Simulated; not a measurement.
# Ni2ErSi2, BLYP: a self-consistent calculation at fixed positions

Program: an electronic-structure code (development build), plane waves with its own PAW datasets. The cell is a known structure type with other elements put in, then strained and with its atoms displaced. It was generated, and needn't be a real material.

## Input

Lengths are in Å, energies in eV and positions fractional. Keys for the starting density, mixing and convergence are left out.

```yaml
crystal:
  lattice:
    - [-0.01363, 4.041171, 0.001144]
    - [3.951854, -0.01363, -0.00063]
    - [1.969874, 2.012387, -4.923038]
  atoms:
    - { symbol: Ni, position: [0.773744, 0.205788, 0.524442] }
    - { symbol: Ni, position: [0.278375, 0.749738, 0.497172] }
    - { symbol: Er, position: [0.02119, 0.033234, 0.975357] }
    - { symbol: Si, position: [0.407053, 0.392487, 0.194813] }
    - { symbol: Si, position: [0.595957, 0.621117, 0.796394] }
kpoints:
  mp_grid: { grid: [5, 5, 4], shift: [0.5, 0.0, 0.5] }
magnetization:
  spin_polarized: false
scf:
  occupations: { method: gaussian, width: 0.0417 }
  lower_state_search: "off"
hamiltonian:
  pseudopotentials: { kind: paw }
  xc: blyp
basis:
  ecutwfc: 420
```

## Result

- Free energy: -25085.4538 eV per cell, -5017.0908 eV per atom (its zero depends on the PAW datasets)
- Energy extrapolated to zero smearing: -25085.4405 eV per cell
- Valence electrons: 66
- k-points at the start of the run: 50
- Spin: not polarised

Electrons near each atom are the smooth valence density's integral over a sphere (radii in Å: Ni 1.38, Er 1.40, Si 1.40). The spheres may overlap, only waves up to 11 Å⁻¹ are summed, and the values aren't ionic charges.

| Atom | Electrons |
|---|---|
| Ni 1 | 17.66 |
| Ni 2 | 17.61 |
| Er 3 | 20.07 |
| Si 4 | 3.86 |
| Si 5 | 4.03 |

Long-wave Fourier components of the smooth valence density, as its integral over the cell times exp(-iG·r), in electrons:

| h k l | d, Å | Re | Im |
|---|---|---|---|
| 0 0 1 | 4.923 | -12.2 | 5.08 |
| 1 0 0 | 3.739 | 12.8 | -2.09 |
| 1 0 1 | 3.738 | 11.5 | 0.79 |
| 0 1 1 | 3.668 | 11.7 | -0.96 |
| 0 1 0 | 3.667 | 17.4 | -2.71 |
| 1 -1 0 | 2.835 | -9.25 | 9.05 |
| 1 1 1 | 2.816 | -10.7 | -0.22 |
| 1 0 -1 | 2.548 | 15.1 | -3.92 |
| 1 0 2 | 2.547 | 16.8 | 1.13 |
| 0 1 2 | 2.525 | 12.1 | 1.28 |
| 0 1 -1 | 2.525 | 6.93 | -5.76 |
| 0 0 2 | 2.462 | 35.0 | 0.52 |
| 1 -1 -1 | 2.458 | 36.7 | -6.70 |
| 1 -1 1 | 2.456 | 34.7 | -5.80 |

This state isn't known to be the ground state.
